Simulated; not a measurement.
# Ce2Ag2Ge2, PBE: a self-consistent calculation at fixed positions

Program: an electronic-structure code (development build), plane waves with its own PAW datasets. The cell is strained, with displaced atoms. It was generated, and needn't be a real material.

## Input

Lengths are in Å, energies in eV and positions fractional. Keys for the starting density, mixing and convergence are left out.

```yaml
crystal:
  lattice:
    - [2.351539, 3.914024, -0.060585]
    - [-2.167126, 3.807553, -0.060451]
    - [-0.000228, -0.118576, 7.301151]
  atoms:
    - { symbol: Ce, position: [0.011751, 0.997561, 0.2515] }
    - { symbol: Ce, position: [0.992878, 0.997512, 0.75368] }
    - { symbol: Ag, position: [0.343411, 0.325097, 0.005425] }
    - { symbol: Ag, position: [0.668327, 0.66364, 0.507843] }
    - { symbol: Ge, position: [0.318599, 0.339198, 0.459666] }
    - { symbol: Ge, position: [0.667517, 0.664684, 0.954866] }
kpoints:
  mp_grid: { grid: [5, 5, 3], shift: [0.0, 0.0, 0.0] }
magnetization:
  spin_polarized: false
scf:
  occupations: { method: fermi_dirac }
  lower_state_search: "off"
hamiltonian:
  pseudopotentials: { kind: paw }
  xc: pbe
basis:
  ecutwfc: 420
```

## Result

- Free energy: -36925.0619 eV per cell, -6154.1770 eV per atom (its zero depends on the PAW datasets)
- Energy extrapolated to zero smearing: -36924.8106 eV per cell
- Valence electrons: 90
- k-points at the start of the run: 38
- Spin: not polarised

Electrons near each atom are the smooth valence density's integral over a sphere (radii in Å: Ce 1.40, Ag 1.40, Ge 1.40). The spheres may overlap, only waves up to 11 Å⁻¹ are summed, and the values aren't ionic charges.

| Atom | Electrons |
|---|---|
| Ce 1 | 9.36 |
| Ce 2 | 9.37 |
| Ag 3 | 18.28 |
| Ag 4 | 18.28 |
| Ge 5 | 13.10 |
| Ge 6 | 13.11 |

Long-wave Fourier components of the smooth valence density, as its integral over the cell times exp(-iG·r), in electrons:

| h k l | d, Å | Re | Im |
|---|---|---|---|
| 0 0 1 | 7.298 | 0.04 | 0.65 |
| 1 0 0 | 3.979 | -12.3 | -0.08 |
| 1 1 0 | 3.856 | -13.0 | -0.34 |
| 0 1 0 | 3.818 | -12.8 | -0.17 |
| 0 0 2 | 3.649 | 34.7 | 9.10 |
| 1 0 -1 | 3.517 | 5.16 | -5.22 |
| 1 0 1 | 3.471 | -8.20 | -6.02 |
| 1 1 -1 | 3.455 | -4.40 | 6.96 |
| 0 1 -1 | 3.407 | 6.90 | -6.60 |
| 1 1 1 | 3.365 | 5.73 | 6.62 |
| 0 1 1 | 3.360 | -4.52 | -7.00 |
| 1 0 -2 | 2.711 | -26.8 | 2.98 |
| 1 1 -2 | 2.694 | -27.0 | 3.67 |
| 1 0 2 | 2.669 | -26.1 | -3.02 |

This state isn't known to be the ground state.
